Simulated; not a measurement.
# Be2Cr4, r2SCAN: a self-consistent calculation at fixed positions

Program: an electronic-structure code (development build), plane waves with its own PAW datasets. The cell is a known structure type with other elements put in, at an estimated volume. It was generated, and needn't be a real material.

## Input

Lengths are in Å, energies in eV and positions fractional. Keys for the starting density, mixing and convergence are left out.

```yaml
crystal:
  lattice:
    - [0.0, 3.198682, 3.198682]
    - [3.198682, 0.0, 3.198682]
    - [3.198682, 3.198682, 0.0]
  atoms:
    - { symbol: Be, position: [0.0, 0.0, 0.0] }
    - { symbol: Be, position: [0.25, 0.25, 0.25] }
    - { symbol: Cr, position: [0.625, 0.625, 0.625] }
    - { symbol: Cr, position: [0.125, 0.625, 0.625] }
    - { symbol: Cr, position: [0.625, 0.625, 0.125] }
    - { symbol: Cr, position: [0.625, 0.125, 0.625] }
kpoints:
  mp_grid: { grid: [5, 5, 5], shift: [0.0, 0.0, 0.0] }
magnetization:
  spin_polarized: false
scf:
  occupations: { method: fermi_dirac }
  lower_state_search: "off"
hamiltonian:
  pseudopotentials: { kind: paw }
  xc: r2scan
basis:
  ecutwfc: 500
```

## Result

- Free energy: -13713.0802 eV per cell, -2285.5134 eV per atom (its zero depends on the PAW datasets)
- Energy extrapolated to zero smearing: -13712.9919 eV per cell
- Valence electrons: 60
- k-points at the start of the run: 10
- Spin: not polarised

Electrons near each atom are the smooth valence density's integral over a sphere (radii in Å: Be 1.31, Cr 1.40). The spheres may overlap, only waves up to 11 Å⁻¹ are summed, and the values aren't ionic charges.

| Atom | Electrons |
|---|---|
| Be 1 | 1.93 |
| Be 2 | 1.93 |
| Cr 3 | 14.42 |
| Cr 4 | 14.42 |
| Cr 5 | 14.42 |
| Cr 6 | 14.42 |

Long-wave Fourier components of the smooth valence density, as its integral over the cell times exp(-iG·r), in electrons:

| h k l | d, Å | Re | Im |
|---|---|---|---|
| 0 0 1 | 3.693 | -14.2 | 14.2 |
| 0 1 0 | 3.693 | -14.2 | 14.2 |
| 1 0 0 | 3.693 | -14.2 | 14.2 |
| 1 1 1 | 3.693 | -14.2 | -14.2 |
| 0 1 -1 | 2.262 | 0.49 | 0.00 |
| 1 0 -1 | 2.262 | 0.49 | 0.00 |
| 1 1 2 | 2.262 | 0.49 | 0.00 |
| 1 2 1 | 2.262 | 0.49 | 0.00 |
| 1 -1 0 | 2.262 | 0.49 | 0.00 |
| 2 1 1 | 2.262 | 0.49 | 0.00 |
| 0 1 2 | 1.929 | 8.83 | 8.83 |
| 0 2 1 | 1.929 | 8.83 | 8.83 |
| 1 0 2 | 1.929 | 8.83 | 8.83 |
| 1 1 -1 | 1.929 | 8.83 | -8.83 |

This state isn't known to be the ground state.
